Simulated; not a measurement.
# Pb4As6, PBE0: a self-consistent calculation at fixed positions

Program: an electronic-structure code (development build), plane waves with its own PAW datasets. The cell is a known structure type with other elements put in, then strained and with its atoms displaced. It was generated, and needn't be a real material.

## Input

Lengths are in Å, energies in eV and positions fractional. Keys for the starting density, mixing and convergence are left out.

```yaml
crystal:
  lattice:
    - [6.038565, -0.163635, 0.130598]
    - [-0.163635, 6.409219, -0.011236]
    - [0.130598, -0.011236, 6.128966]
  atoms:
    - { symbol: Pb, position: [0.517955, 0.525199, 0.487629] }
    - { symbol: Pb, position: [0.555959, 0.042578, 0.068492] }
    - { symbol: Pb, position: [0.027419, 0.030192, 0.508336] }
    - { symbol: Pb, position: [0.981531, 0.510513, 0.96995] }
    - { symbol: As, position: [0.229114, 0.791799, 0.782413] }
    - { symbol: As, position: [0.336138, 0.754199, 0.204588] }
    - { symbol: As, position: [0.766407, 0.219901, 0.72668] }
    - { symbol: As, position: [0.232369, 0.255234, 0.750012] }
    - { symbol: As, position: [0.829939, 0.287071, 0.269142] }
    - { symbol: As, position: [0.720445, 0.710508, 0.235751] }
kpoints:
  mp_grid: { grid: [2, 2, 2], shift: [0, 0, 0] }
magnetization:
  spin_polarized: false
scf:
  occupations: { method: fermi_dirac, width: 0.0378 }
hamiltonian:
  pseudopotentials: { kind: paw }
  xc: pbe0
basis:
  ecutwfc: 420
```

## Result

The hybrid ran on the mesh above. Its free energy and density were then corrected to a 3×3×3 mesh, by adding the change that a PBE run showed between the two meshes.

- Free energy: -76758.5044 eV per cell, -7675.8504 eV per atom (its zero depends on the PAW datasets)
- Valence electrons: 146
- k-points at the start of the run: 8
- Spin: not polarised

Electrons near each atom are the smooth valence density's integral over a sphere (radii in Å: Pb 1.40, As 1.40). The spheres may overlap, only waves up to 11 Å⁻¹ are summed, and the values aren't ionic charges.

| Atom | Electrons |
|---|---|
| Pb 1 | 12.38 |
| Pb 2 | 12.38 |
| Pb 3 | 12.44 |
| Pb 4 | 12.39 |
| As 5 | 14.08 |
| As 6 | 14.41 |
| As 7 | 14.28 |
| As 8 | 14.19 |
| As 9 | 14.38 |
| As 10 | 14.65 |

Long-wave Fourier components of the smooth valence density, as its integral over the cell times exp(-iG·r), in electrons:

| h k l | d, Å | Re | Im |
|---|---|---|---|
| 0 1 0 | 6.402 | -0.90 | -3.00 |
| 0 0 1 | 6.125 | 2.88 | -2.70 |
| 1 0 0 | 6.028 | 2.27 | 4.81 |
| 1 -1 0 | 4.509 | -21.0 | 8.79 |
| 0 1 -1 | 4.430 | -23.7 | 2.81 |
| 0 1 1 | 4.422 | 22.7 | 14.4 |
| 1 0 1 | 4.391 | 24.7 | 11.2 |
| 1 1 0 | 4.278 | 21.1 | -22.0 |
| 1 0 -1 | 4.207 | -26.8 | -15.8 |
| 1 -1 1 | 3.690 | -28.0 | -0.58 |
| 1 -1 -1 | 3.575 | -42.4 | -2.76 |
| 1 1 1 | 3.556 | -44.5 | 12.6 |
| 1 1 -1 | 3.460 | -15.4 | 3.17 |
| 0 2 0 | 3.201 | -28.5 | -8.15 |

This state isn't known to be the ground state.
